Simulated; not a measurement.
# P8Pa6, a composed functional: a self-consistent calculation at fixed positions

Program: an electronic-structure code (development build), plane waves with its own PAW datasets. The cell matches entry 1539336 of the Crystallography Open Database, at 1.030 times its volume per atom.

## Input

Lengths are in Å, energies in eV and positions fractional. Keys for the starting density, mixing and convergence are left out.

```yaml
crystal:
  lattice:
    - [-4.161762, 4.161762, 4.161762]
    - [4.161762, -4.161762, 4.161762]
    - [4.161762, 4.161762, -4.161762]
  atoms:
    - { symbol: P, position: [0.166, 0.166, 0.166] }
    - { symbol: P, position: [0.834, 0.5, 0.0] }
    - { symbol: P, position: [0.5, 0.0, 0.334] }
    - { symbol: P, position: [0.0, 0.834, 0.5] }
    - { symbol: P, position: [0.334, 0.5, 0.0] }
    - { symbol: P, position: [0.666, 0.666, 0.666] }
    - { symbol: P, position: [0.0, 0.334, 0.5] }
    - { symbol: P, position: [0.5, 0.0, 0.834] }
    - { symbol: Pa, position: [0.25, 0.625, 0.375] }
    - { symbol: Pa, position: [0.375, 0.25, 0.625] }
    - { symbol: Pa, position: [0.75, 0.875, 0.125] }
    - { symbol: Pa, position: [0.125, 0.75, 0.875] }
    - { symbol: Pa, position: [0.625, 0.375, 0.25] }
    - { symbol: Pa, position: [0.875, 0.125, 0.75] }
kpoints:
  mp_grid: { grid: [3, 3, 3], shift: [0.5, 0.5, 0.5] }
magnetization:
  spin_polarized: false
scf:
  occupations: { method: gaussian, width: 0.1252 }
  lower_state_search: "off"
hamiltonian:
  pseudopotentials: { kind: paw }
  xc: { exchange: r2scan, correlation: pbe }
basis:
  ecutwfc: 500
```

## Result

- Free energy: -88025.4688 eV per cell, -6287.5335 eV per atom (its zero depends on the PAW datasets)
- Energy extrapolated to zero smearing: -88025.4052 eV per cell
- Valence electrons: 118
- k-points at the start of the run: 4
- Spin: not polarised

Electrons near each atom are the smooth valence density's integral over a sphere (radii in Å: P 1.39, Pa 1.40). The spheres may overlap, only waves up to 11 Å⁻¹ are summed, and the values aren't ionic charges.

| Atom | Electrons |
|---|---|
| P 1 | 4.81 |
| P 2 | 4.81 |
| P 3 | 4.81 |
| P 4 | 4.81 |
| P 5 | 4.81 |
| P 6 | 4.81 |
| P 7 | 4.81 |
| P 8 | 4.81 |
| Pa 9 | 9.66 |
| Pa 10 | 9.66 |
| Pa 11 | 9.66 |
| Pa 12 | 9.66 |
| Pa 13 | 9.66 |
| Pa 14 | 9.66 |

Long-wave Fourier components of the smooth valence density, as the integral over the cell of the density times exp(-iG·r), in electrons:

| h k l | d, Å | Re | Im |
|---|---|---|---|
| 0 1 1 | 3.398 | 4.38 | 12.0 |
| 0 1 -2 | 3.398 | 4.38 | 12.0 |
| 0 2 -1 | 3.398 | -4.38 | 12.0 |
| 1 0 1 | 3.398 | 4.38 | 12.0 |
| 1 0 -2 | 3.398 | -4.38 | -12.0 |
| 1 1 0 | 3.398 | 4.38 | 12.0 |
| 1 1 -2 | 3.398 | -4.38 | -12.0 |
| 1 -2 0 | 3.398 | 4.38 | 12.0 |
| 1 -2 1 | 3.398 | -4.38 | -12.0 |
| 2 0 -1 | 3.398 | 4.38 | -12.0 |
| 2 -1 0 | 3.398 | -4.38 | 12.0 |
| 2 -1 -1 | 3.398 | -4.38 | 12.0 |
| 0 0 2 | 2.943 | -5.23 | 0.00 |
| 0 2 0 | 2.943 | -5.23 | 0.00 |

This state isn't known to be the ground state.
